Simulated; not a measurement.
# Mg2In4F8, PBE: a self-consistent calculation at fixed positions

Program: an electronic-structure code (development build), plane waves with its own PAW datasets. The cell is a known structure type with other elements put in, then strained and with its atoms displaced. It was generated, and needn't be a real material.

## Input

Lengths are in Å, energies in eV and positions fractional. Keys for the starting density, mixing and convergence are left out.

```yaml
crystal:
  lattice:
    - [-0.024285, 4.549474, 4.543102]
    - [4.629481, -0.038978, 4.557795]
    - [4.654253, 4.58894, -0.06375]
  atoms:
    - { symbol: Mg, position: [0.02566, 0.970392, 0.007895] }
    - { symbol: Mg, position: [0.264902, 0.223702, 0.266513] }
    - { symbol: In, position: [0.615149, 0.599039, 0.626994] }
    - { symbol: In, position: [0.143626, 0.629305, 0.619923] }
    - { symbol: In, position: [0.623522, 0.632161, 0.098894] }
    - { symbol: In, position: [0.622239, 0.093735, 0.648098] }
    - { symbol: F, position: [0.380708, 0.374728, 0.395843] }
    - { symbol: F, position: [0.392257, 0.871768, 0.895526] }
    - { symbol: F, position: [0.388573, 0.371054, 0.828025] }
    - { symbol: F, position: [0.841064, 0.435448, 0.843295] }
    - { symbol: F, position: [0.86544, 0.385603, 0.377292] }
    - { symbol: F, position: [0.84563, 0.867631, 0.86243] }
    - { symbol: F, position: [0.390414, 0.838202, 0.410379] }
    - { symbol: F, position: [0.872654, 0.854788, 0.415808] }
kpoints:
  mp_grid: { grid: [4, 4, 4], shift: [0.5, 0.0, 0.5] }
magnetization:
  spin_polarized: false
scf:
  occupations: { method: fermi_dirac }
  lower_state_search: "off"
hamiltonian:
  pseudopotentials: { kind: paw }
  xc: pbe
basis:
  ecutwfc: 420
```

## Result

- Free energy: -32700.1531 eV per cell, -2335.7252 eV per atom (its zero depends on the PAW datasets)
- Energy extrapolated to zero smearing: -32700.1032 eV per cell
- Valence electrons: 128
- k-points at the start of the run: 32
- Spin: not polarised

Electrons near each atom are the smooth valence density's integral over a sphere (radii in Å: Mg 1.40, In 1.40, F 0.96). The spheres may overlap, only waves up to 11 Å⁻¹ are summed, and the values aren't ionic charges.

| Atom | Electrons |
|---|---|
| Mg 1 | 9.00 |
| Mg 2 | 8.99 |
| In 3 | 11.83 |
| In 4 | 11.74 |
| In 5 | 11.81 |
| In 6 | 11.82 |
| F 7 | 6.75 |
| F 8 | 6.84 |
| F 9 | 6.80 |
| F 10 | 6.78 |
| F 11 | 6.73 |
| F 12 | 6.82 |
| F 13 | 6.82 |
| F 14 | 6.75 |

Long-wave Fourier components of the smooth valence density, as its integral over the cell times exp(-iG·r), in electrons:

| h k l | d, Å | Re | Im |
|---|---|---|---|
| 0 0 1 | 5.370 | -10.1 | 12.9 |
| 0 1 0 | 5.332 | -8.10 | 12.9 |
| 1 0 0 | 5.309 | -12.6 | 7.11 |
| 1 1 1 | 5.272 | -11.0 | -9.92 |
| 0 1 1 | 4.654 | 1.04 | 1.03 |
| 1 0 1 | 4.588 | -4.09 | -0.83 |
| 1 1 0 | 4.582 | -1.25 | -0.55 |
| 1 0 -1 | 3.282 | 15.0 | 5.53 |
| 0 1 -1 | 3.270 | 16.5 | 4.66 |
| 1 -1 0 | 3.267 | 15.1 | -4.54 |
| 1 1 2 | 3.267 | 15.9 | -10.5 |
| 1 2 1 | 3.248 | 15.6 | -3.38 |
| 2 1 1 | 3.215 | 15.4 | -0.20 |
| 0 1 2 | 2.811 | 17.3 | 23.4 |

This state isn't known to be the ground state.
